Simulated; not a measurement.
# TiRu, a composed functional: a self-consistent calculation at fixed positions

Program: an electronic-structure code (development build), plane waves with its own PAW datasets. The system is an isolated atom, molecule or cluster in a periodic box.

## Input

Lengths are in Å, energies in eV and positions fractional. Keys for the starting density, mixing and convergence are left out.

```yaml
crystal:
  lattice:
    - [10.066242, 0.0, 0.0]
    - [0.0, 7.857955, 0.0]
    - [0.0, 0.0, 12.146996]
  atoms:
    - { symbol: Ti, position: [0.370962412, 0.469512362, 0.674723691], spin: 2.0 }
    - { symbol: Ru, position: [0.629037588, 0.530487638, 0.325276309], spin: 4.0 }
kpoints:
  mp_grid: { grid: [1, 1, 1], shift: [0.0, 0.0, 0.0] }
magnetization:
  spin_polarized: true
scf:
  occupations: { method: gaussian, width: 0.0353 }
hamiltonian:
  pseudopotentials: { kind: paw }
  xc: { exchange: r2scan, correlation: pbesol }
basis:
  ecutwfc: 500
```

## Result

- Free energy: -8395.3114 eV per cell, -4197.6557 eV per atom (its zero depends on the PAW datasets)
- Energy extrapolated to zero smearing: -8395.3114 eV per cell
- Valence electrons: 28
- k-points at the start of the run: 1
- Spin: collinear
- Total spin moment of the cell: about 8.0 μB

Electrons near each atom are the smooth valence density's integral over a sphere (radii in Å: Ti 1.40, Ru 1.40). The spheres may overlap, only waves up to 11 Å⁻¹ are summed, and the values aren't ionic charges. The spin moments are the program's own, from other spheres that don't overlap.

| Atom | Electrons | Spin moment, μB |
|---|---|---|
| Ti 1 | 10.62 | 3.56 |
| Ru 2 | 14.49 | 3.79 |

Long-wave Fourier components of the smooth valence density, as its integral over the cell times exp(-iG·r), in electrons:

| h k l | d, Å | Re | Im |
|---|---|---|---|
| 0 0 1 | 12.147 | -12.3 | -3.48 |
| 1 0 0 | 10.066 | -18.3 | 2.80 |
| 0 1 0 | 7.858 | -25.1 | 0.72 |
| 1 0 1 | 7.751 | 24.5 | 1.06 |
| 1 0 -1 | 7.751 | -8.47 | -3.53 |
| 0 1 1 | 6.598 | 15.2 | 2.88 |
| 0 1 -1 | 6.598 | 6.87 | -3.50 |
| 1 1 0 | 6.194 | 13.1 | -3.03 |
| 1 -1 0 | 6.194 | 19.8 | -2.09 |
| 0 0 2 | 6.074 | -14.2 | 2.88 |
| 1 1 1 | 5.518 | -23.5 | -0.33 |
| 1 1 -1 | 5.518 | 11.9 | 3.00 |
| 1 -1 1 | 5.518 | -20.9 | -1.61 |
| 1 -1 -1 | 5.518 | 3.43 | 3.42 |

A later search on this cell and these settings reached a state 36 meV per atom lower, so the state above isn't the ground state.
